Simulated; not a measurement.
# FeS, r2SCAN +U: a self-consistent calculation at fixed positions

Program: an electronic-structure code (development build), plane waves with its own PAW datasets. The cell is a known structure type with other elements put in, at an estimated volume. It was generated, and needn't be a real material.

## Input

Lengths are in Å, energies in eV and positions fractional. Keys for the starting density, mixing and convergence are left out.

```yaml
crystal:
  lattice:
    - [0.0, 2.55130305, 2.55130305]
    - [2.55130305, 0.0, 2.55130305]
    - [2.55130305, 2.55130305, 0.0]
  atoms:
    - { symbol: Fe, position: [0.0, 0.0, 0.0], spin: 4.0 }
    - { symbol: S, position: [0.5, 0.5, 0.5] }
kpoints:
  mp_grid: { grid: [6, 6, 6], shift: [0.0, 0.0, 0.0] }
magnetization:
  spin_polarized: true
scf:
  occupations: { method: fermi_dirac }
hamiltonian:
  pseudopotentials: { kind: paw }
  xc: r2scan
  hubbard:
    projectors: all-electron-ortho-atomic
    sites: [{ species: Fe, l: d, u_eff: 1.76 }]
basis:
  ecutwfc: 500
```

## Result

- Free energy: -5391.9081 eV per cell, -2695.9540 eV per atom (its zero depends on the PAW datasets)
- Energy extrapolated to zero smearing: -5391.9056 eV per cell
- Valence electrons: 22
- k-points at the start of the run: 112 (the crystal's symmetry wasn't imposed)
- Spin: collinear
- Total spin moment of the cell: about 4.0 μB

Electrons near each atom are the smooth valence density's integral over a sphere (radii in Å: Fe 1.40, S 1.32). The spheres may overlap, only waves up to 11 Å⁻¹ are summed, and the values aren't ionic charges. The spin moments are the program's own, from other spheres that don't overlap.

| Atom | Electrons | Spin moment, μB |
|---|---|---|
| Fe 1 | 15.04 | 3.60 |
| S 2 | 5.51 | 0.19 |

Eigenvalues of the Hubbard occupation matrices (spin up; spin down):

- Fe 1 3d: 0.99 0.99 1.00 1.00 1.00; 0.04 0.04 0.13 0.16 0.97

Long-wave Fourier components of the smooth valence density, as the integral over the cell of the density times exp(-iG·r), in electrons:

| h k l | d, Å | Re | Im |
|---|---|---|---|
| 0 0 1 | 2.946 | 8.55 | 0.00 |
| 0 1 0 | 2.946 | 8.55 | 0.00 |
| 1 0 0 | 2.946 | 8.64 | 0.00 |
| 1 1 1 | 2.946 | 8.64 | 0.00 |
| 0 1 1 | 2.551 | 12.1 | 0.00 |
| 1 0 1 | 2.551 | 12.2 | 0.00 |
| 1 1 0 | 2.551 | 12.2 | 0.00 |
| 1 2 1 | 1.804 | 8.03 | 0.00 |
| 2 1 1 | 1.804 | 8.24 | 0.00 |
| 0 1 -1 | 1.804 | 7.87 | 0.00 |
| 1 0 -1 | 1.804 | 8.03 | 0.00 |
| 1 1 2 | 1.804 | 8.03 | 0.00 |
| 1 -1 0 | 1.804 | 8.03 | 0.00 |
| 1 1 -1 | 1.538 | 6.23 | 0.00 |

This state isn't known to be the ground state.
